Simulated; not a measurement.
# BaMoP2O7, PBE: a self-consistent calculation at fixed positions

Program: an electronic-structure code (development build), plane waves with its own PAW datasets. The cell is a crystal's, with a point defect. It was generated, and needn't be a real material.

## Input

Lengths are in Å, energies in eV and positions fractional. Keys for the starting density, mixing and convergence are left out.

```yaml
crystal:
  lattice:
    - [4.154106, 2.65129, -0.004853]
    - [4.162494, -2.664345, -0.021385]
    - [0.684302, -0.025443, -7.914588]
  atoms:
    - { symbol: Ba, position: [0.001438, 0.001785, 0.997634] }
    - { symbol: Mo, position: [0.977998, 0.003497, 0.4984] }
    - { symbol: P, position: [0.61494, 0.620184, 0.705498] }
    - { symbol: P, position: [0.363566, 0.361004, 0.292346] }
    - { symbol: O, position: [0.293841, 0.754756, 0.685767] }
    - { symbol: O, position: [0.244706, 0.708557, 0.315969] }
    - { symbol: O, position: [0.732289, 0.236731, 0.301936] }
    - { symbol: O, position: [0.762746, 0.287212, 0.668026] }
    - { symbol: O, position: [0.739463, 0.783467, 0.545574] }
    - { symbol: O, position: [0.252542, 0.213624, 0.427342] }
    - { symbol: O, position: [0.313281, 0.33411, 0.126063] }
kpoints:
  mp_grid: { grid: [4, 4, 3], shift: [0.0, 0.0, 0.0] }
magnetization:
  spin_polarized: false
scf:
  occupations: { method: cold, width: 0.0118 }
  lower_state_search: "off"
hamiltonian:
  pseudopotentials: { kind: paw }
  xc: pbe
total_charge: -1
basis:
  ecutwfc: 420
```

## Result

- Free energy: -16384.7660 eV per cell, -1489.5242 eV per atom (its zero depends on the PAW datasets)
- Energy extrapolated to zero smearing: -16384.7660 eV per cell
- Valence electrons: 77
- k-points at the start of the run: 26
- Spin: not polarised

Electrons near each atom are the smooth valence density's integral over a sphere (radii in Å: Ba 1.40, Mo 1.40, P 1.39, O 0.95). The spheres may overlap, only waves up to 11 Å⁻¹ are summed, and the values aren't ionic charges.

| Atom | Electrons |
|---|---|
| Ba 1 | 7.35 |
| Mo 2 | 13.30 |
| P 3 | 8.38 |
| P 4 | 10.45 |
| O 5 | 6.01 |
| O 6 | 5.89 |
| O 7 | 5.86 |
| O 8 | 5.98 |
| O 9 | 5.85 |
| O 10 | 6.04 |
| O 11 | 6.06 |

Long-wave Fourier components of the smooth valence density, as its integral over the cell times exp(-iG·r), in electrons:

| h k l | d, Å | Re | Im |
|---|---|---|---|
| 0 0 1 | 7.912 | -22.7 | -5.46 |
| 0 1 0 | 4.479 | 9.66 | -4.97 |
| 1 0 0 | 4.468 | 7.92 | -3.55 |
| 1 1 0 | 4.142 | 21.6 | 4.04 |
| 0 1 1 | 3.990 | -17.9 | -1.93 |
| 1 0 1 | 3.964 | -14.5 | -4.59 |
| 0 0 2 | 3.956 | 3.84 | -4.62 |
| 1 0 -1 | 3.821 | 6.08 | -5.49 |
| 1 1 1 | 3.812 | 6.88 | 5.23 |
| 0 1 -1 | 3.811 | 4.23 | -4.35 |
| 1 1 -1 | 3.542 | -16.1 | -0.47 |
| 0 1 2 | 3.047 | 17.5 | 3.62 |
| 1 0 2 | 3.027 | 17.8 | 4.82 |
| 1 1 2 | 2.998 | -7.19 | 1.69 |

This state isn't known to be the ground state.
